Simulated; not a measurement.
# Eu10Sb6Mn, PBEsol: a self-consistent calculation at fixed positions

Program: an electronic-structure code (development build), plane waves with its own PAW datasets. The cell is a crystal's, with a point defect. It was generated, and needn't be a real material.

## Input

Lengths are in Å, energies in eV and positions fractional. Keys for the starting density, mixing and convergence are left out.

```yaml
crystal:
  lattice:
    - [9.489042, 0.070709, -0.044581]
    - [-4.683286, 8.336495, 0.021656]
    - [-0.03414, -0.000561, 7.178145]
  atoms:
    - { symbol: Eu, position: [0.282317, 0.000138, 0.222756] }
    - { symbol: Eu, position: [0.257742, 0.263214, 0.754124] }
    - { symbol: Eu, position: [0.967799, 0.237194, 0.247205] }
    - { symbol: Eu, position: [0.742477, 0.98789, 0.799049] }
    - { symbol: Eu, position: [0.75234, 0.737615, 0.236473] }
    - { symbol: Eu, position: [0.989482, 0.7498, 0.752593] }
    - { symbol: Eu, position: [0.32741, 0.666177, 0.998325] }
    - { symbol: Eu, position: [0.691688, 0.338139, 0.503061] }
    - { symbol: Eu, position: [0.677097, 0.334765, 0.000357] }
    - { symbol: Eu, position: [0.330411, 0.669157, 0.513602] }
    - { symbol: Sb, position: [0.620883, 0.011833, 0.249159] }
    - { symbol: Sb, position: [0.607053, 0.617684, 0.754929] }
    - { symbol: Sb, position: [0.983261, 0.607042, 0.247407] }
    - { symbol: Sb, position: [0.382798, 0.010368, 0.74409] }
    - { symbol: Sb, position: [0.388905, 0.383231, 0.241868] }
    - { symbol: Sb, position: [0.002786, 0.400871, 0.733776] }
    - { symbol: Mn, position: [0.990165, 0.957927, 0.047829] }
kpoints:
  mp_grid: { grid: [2, 2, 3], shift: [0.0, 0.0, 0.5] }
magnetization:
  spin_polarized: false
scf:
  occupations: { method: fermi_dirac, width: 0.1332 }
  lower_state_search: "off"
hamiltonian:
  pseudopotentials: { kind: paw }
  xc: pbesol
basis:
  ecutwfc: 420
```

## Result

- Free energy: -128910.1104 eV per cell, -7582.9477 eV per atom (its zero depends on the PAW datasets)
- Energy extrapolated to zero smearing: -128903.9466 eV per cell
- Valence electrons: 275
- k-points at the start of the run: 8
- Spin: not polarised

Electrons near each atom are the smooth valence density's integral over a sphere (radii in Å: Eu 1.40, Sb 1.40, Mn 1.40). The spheres may overlap, only waves up to 11 Å⁻¹ are summed, and the values aren't ionic charges.

| Atom | Electrons |
|---|---|
| Eu 1 | 14.72 |
| Eu 2 | 14.66 |
| Eu 3 | 14.71 |
| Eu 4 | 14.69 |
| Eu 5 | 14.79 |
| Eu 6 | 14.70 |
| Eu 7 | 14.70 |
| Eu 8 | 14.72 |
| Eu 9 | 14.72 |
| Eu 10 | 14.70 |
| Sb 11 | 13.19 |
| Sb 12 | 13.14 |
| Sb 13 | 13.14 |
| Sb 14 | 13.11 |
| Sb 15 | 13.08 |
| Sb 16 | 13.14 |
| Mn 17 | 14.32 |

Long-wave Fourier components of the smooth valence density, as its integral over the cell times exp(-iG·r), in electrons:

| h k l | d, Å | Re | Im |
|---|---|---|---|
| 0 1 0 | 8.371 | -2.86 | 4.03 |
| 1 0 0 | 8.307 | -0.77 | 7.66 |
| 1 -1 0 | 8.203 | -6.55 | -4.76 |
| 0 0 1 | 7.178 | 22.4 | -3.00 |
| 1 0 -1 | 5.454 | 3.14 | 6.73 |
| 0 1 -1 | 5.449 | 21.5 | 11.6 |
| 0 1 1 | 5.449 | 15.6 | -1.63 |
| 1 -1 -1 | 5.424 | 19.8 | -2.74 |
| 1 0 1 | 5.409 | 16.9 | -0.44 |
| 1 -1 1 | 5.380 | 13.5 | -0.86 |
| 1 1 0 | 4.842 | 3.02 | 3.96 |
| 1 -2 0 | 4.780 | 3.31 | -9.89 |
| 2 -1 0 | 4.744 | 3.68 | -3.55 |
| 0 2 0 | 4.186 | -6.70 | 3.38 |

This state isn't known to be the ground state.
